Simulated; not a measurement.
# YRu3, r2SCAN: a self-consistent calculation at fixed positions

Program: an electronic-structure code (development build), plane waves with its own PAW datasets. The cell is a known structure type with other elements put in, then strained and with its atoms displaced. It was generated, and needn't be a real material.

## Input

Lengths are in Å, energies in eV and positions fractional. Keys for the starting density, mixing and convergence are left out.

```yaml
crystal:
  lattice:
    - [4.087847, 0.024089, 0.098928]
    - [0.024089, 4.103791, 0.078622]
    - [0.098928, 0.078622, 3.888637]
  atoms:
    - { symbol: "Y", position: [0.008639, 0.035938, 0.9882] }
    - { symbol: Ru, position: [0.999735, 0.509354, 0.479647] }
    - { symbol: Ru, position: [0.489735, 0.95465, 0.487595] }
    - { symbol: Ru, position: [0.545126, 0.519226, 0.010715] }
kpoints:
  mp_grid: { grid: [5, 5, 5], shift: [0.0, 0.0, 0.5] }
magnetization:
  spin_polarized: false
scf:
  occupations: { method: fermi_dirac }
  lower_state_search: "off"
hamiltonian:
  pseudopotentials: { kind: paw }
  xc: r2scan
basis:
  ecutwfc: 500
```

## Result

- Free energy: -21530.8508 eV per cell, -5382.7127 eV per atom (its zero depends on the PAW datasets)
- Energy extrapolated to zero smearing: -21530.7559 eV per cell
- Valence electrons: 59
- k-points at the start of the run: 63
- Spin: not polarised

Electrons near each atom are the smooth valence density's integral over a sphere (radii in Å: Y 1.40, Ru 1.40). The spheres may overlap, only waves up to 11 Å⁻¹ are summed, and the values aren't ionic charges.

| Atom | Electrons |
|---|---|
| Y 1 | 9.34 |
| Ru 2 | 15.25 |
| Ru 3 | 15.24 |
| Ru 4 | 15.24 |

Long-wave Fourier components of the smooth valence density, as its integral over the cell times exp(-iG·r), in electrons:

| h k l | d, Å | Re | Im |
|---|---|---|---|
| 0 1 0 | 4.101 | -5.46 | 3.96 |
| 1 0 0 | 4.084 | -4.38 | 2.24 |
| 0 0 1 | 3.883 | -4.77 | -2.70 |
| 1 1 0 | 2.909 | -4.67 | -7.84 |
| 1 0 1 | 2.886 | -3.72 | 3.44 |
| 1 -1 0 | 2.879 | -4.23 | 0.84 |
| 0 1 1 | 2.876 | -3.57 | -1.69 |
| 0 1 -1 | 2.766 | -4.31 | -4.46 |
| 1 0 -1 | 2.747 | -3.90 | 2.30 |
| 1 1 1 | 2.401 | 25.0 | -0.56 |
| 1 -1 1 | 2.321 | 24.8 | -0.42 |
| 1 -1 -1 | 2.304 | 24.7 | -2.91 |
| 1 1 -1 | 2.261 | 23.4 | -2.96 |
| 0 2 0 | 2.051 | 19.4 | -0.09 |

This state isn't known to be the ground state.
